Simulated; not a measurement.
# NaH, r2SCAN: a self-consistent calculation at fixed positions

Program: an electronic-structure code (development build), plane waves with its own PAW datasets. The system is an isolated atom, molecule or cluster in a periodic box.

## Input

Lengths are in Å, energies in eV and positions fractional. Keys for the starting density, mixing and convergence are left out.

```yaml
crystal:
  lattice:
    - [11.313341, 0.0, 0.0]
    - [0.0, 9.318101, 0.0]
    - [0.0, 0.0, 12.425452]
  atoms:
    - { symbol: Na, position: [0.983202, 0.696998, 0.893092] }
    - { symbol: H, position: [0.831497, 0.701673, 0.830322] }
kpoints:
  mp_grid: { grid: [1, 1, 1], shift: [0.0, 0.0, 0.0] }
magnetization:
  spin_polarized: false
scf:
  occupations: { method: fermi_dirac }
  lower_state_search: "off"
hamiltonian:
  pseudopotentials: { kind: paw }
  xc: r2scan
basis:
  ecutwfc: 500
```

## Result

- Free energy: -1503.0560 eV per cell, -751.5280 eV per atom (its zero depends on the PAW datasets)
- Energy extrapolated to zero smearing: -1503.0560 eV per cell
- Valence electrons: 10
- k-points at the start of the run: 1
- Spin: not polarised

Electrons near each atom are the smooth valence density's integral over a sphere (radii in Å: Na 1.40, H 0.66). The spheres may overlap, only waves up to 11 Å⁻¹ are summed, and the values aren't ionic charges.

| Atom | Electrons |
|---|---|
| Na 1 | 8.24 |
| H 2 | 0.58 |

Long-wave Fourier components of the smooth valence density, as its integral over the cell times exp(-iG·r), in electrons:

| h k l | d, Å | Re | Im |
|---|---|---|---|
| 0 0 1 | 12.425 | 7.18 | 6.50 |
| 1 0 0 | 11.313 | 8.92 | 2.28 |
| 0 1 0 | 9.318 | -3.10 | 9.09 |
| 1 0 1 | 8.365 | 4.93 | 7.00 |
| 1 0 -1 | 8.365 | 8.28 | -4.31 |
| 0 1 1 | 7.455 | -8.14 | 4.56 |
| 0 1 -1 | 7.455 | 3.65 | 8.56 |
| 1 1 0 | 7.192 | -4.81 | 7.50 |
| 1 -1 0 | 7.192 | -0.79 | -8.81 |
| 1 1 1 | 6.225 | -7.97 | 2.43 |
| 1 1 -1 | 6.225 | 1.41 | 8.92 |
| 1 -1 1 | 6.225 | 4.76 | -6.75 |
| 1 -1 -1 | 6.225 | -6.55 | -6.17 |
| 0 0 2 | 6.213 | 1.04 | 8.79 |

This state isn't known to be the ground state.
